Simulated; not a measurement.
# I4F2, PBEsol: a self-consistent calculation at fixed positions

Program: an electronic-structure code (development build), plane waves with its own PAW datasets. The cell is a crystal's, with a point defect. It was generated, and needn't be a real material.

## Input

Lengths are in Å, energies in eV and positions fractional. Keys for the starting density, mixing and convergence are left out.

```yaml
crystal:
  lattice:
    - [4.442292, 0.03946, 0.029927]
    - [0.03946, 4.457977, -0.027521]
    - [0.052399, -0.048187, 7.916782]
  atoms:
    - { symbol: I, position: [0.263779, 0.24998, 0.200672] }
    - { symbol: I, position: [0.751656, 0.751549, 0.809252] }
    - { symbol: I, position: [0.256497, 0.240779, 0.647287] }
    - { symbol: F, position: [0.764722, 0.745852, 0.356389] }
    - { symbol: I, position: [0.760577, 0.252491, 0.993631] }
    - { symbol: F, position: [0.245408, 0.757872, 0.994523] }
kpoints:
  mp_grid: { grid: [4, 4, 3], shift: [0.0, 0.0, 0.0] }
magnetization:
  spin_polarized: false
scf:
  occupations: { method: fermi_dirac }
  lower_state_search: "off"
hamiltonian:
  pseudopotentials: { kind: paw }
  xc: pbesol
basis:
  ecutwfc: 420
```

## Result

- Free energy: -31322.5826 eV per cell, -5220.4304 eV per atom (its zero depends on the PAW datasets)
- Energy extrapolated to zero smearing: -31322.4922 eV per cell
- Valence electrons: 82
- k-points at the start of the run: 26
- Spin: not polarised

Electrons near each atom are the smooth valence density's integral over a sphere (radii in Å: I 1.40, F 0.96). The spheres may overlap, only waves up to 11 Å⁻¹ are summed, and the values aren't ionic charges.

| Atom | Electrons |
|---|---|
| I 1 | 14.94 |
| I 2 | 15.04 |
| I 3 | 14.96 |
| F 4 | 6.52 |
| I 5 | 15.12 |
| F 6 | 6.62 |

Long-wave Fourier components of the smooth valence density, as its integral over the cell times exp(-iG·r), in electrons:

| h k l | d, Å | Re | Im |
|---|---|---|---|
| 0 0 1 | 7.916 | 18.9 | 7.48 |
| 0 1 0 | 4.457 | 0.82 | -13.0 |
| 1 0 0 | 4.441 | 0.10 | -0.19 |
| 0 0 2 | 3.958 | -5.48 | -3.10 |
| 0 1 -1 | 3.905 | 7.64 | -2.54 |
| 1 0 1 | 3.896 | -7.76 | 10.3 |
| 0 1 1 | 3.863 | -7.91 | -0.93 |
| 1 0 -1 | 3.851 | 8.97 | 9.54 |
| 1 1 0 | 3.175 | -21.0 | 0.36 |
| 1 -1 0 | 3.118 | 20.7 | -2.52 |
| 0 1 -2 | 2.978 | 27.0 | -1.59 |
| 1 0 2 | 2.975 | -26.5 | 8.25 |
| 1 1 1 | 2.947 | 19.0 | -3.59 |
| 1 1 -1 | 2.946 | 16.8 | 2.19 |

This state isn't known to be the ground state.
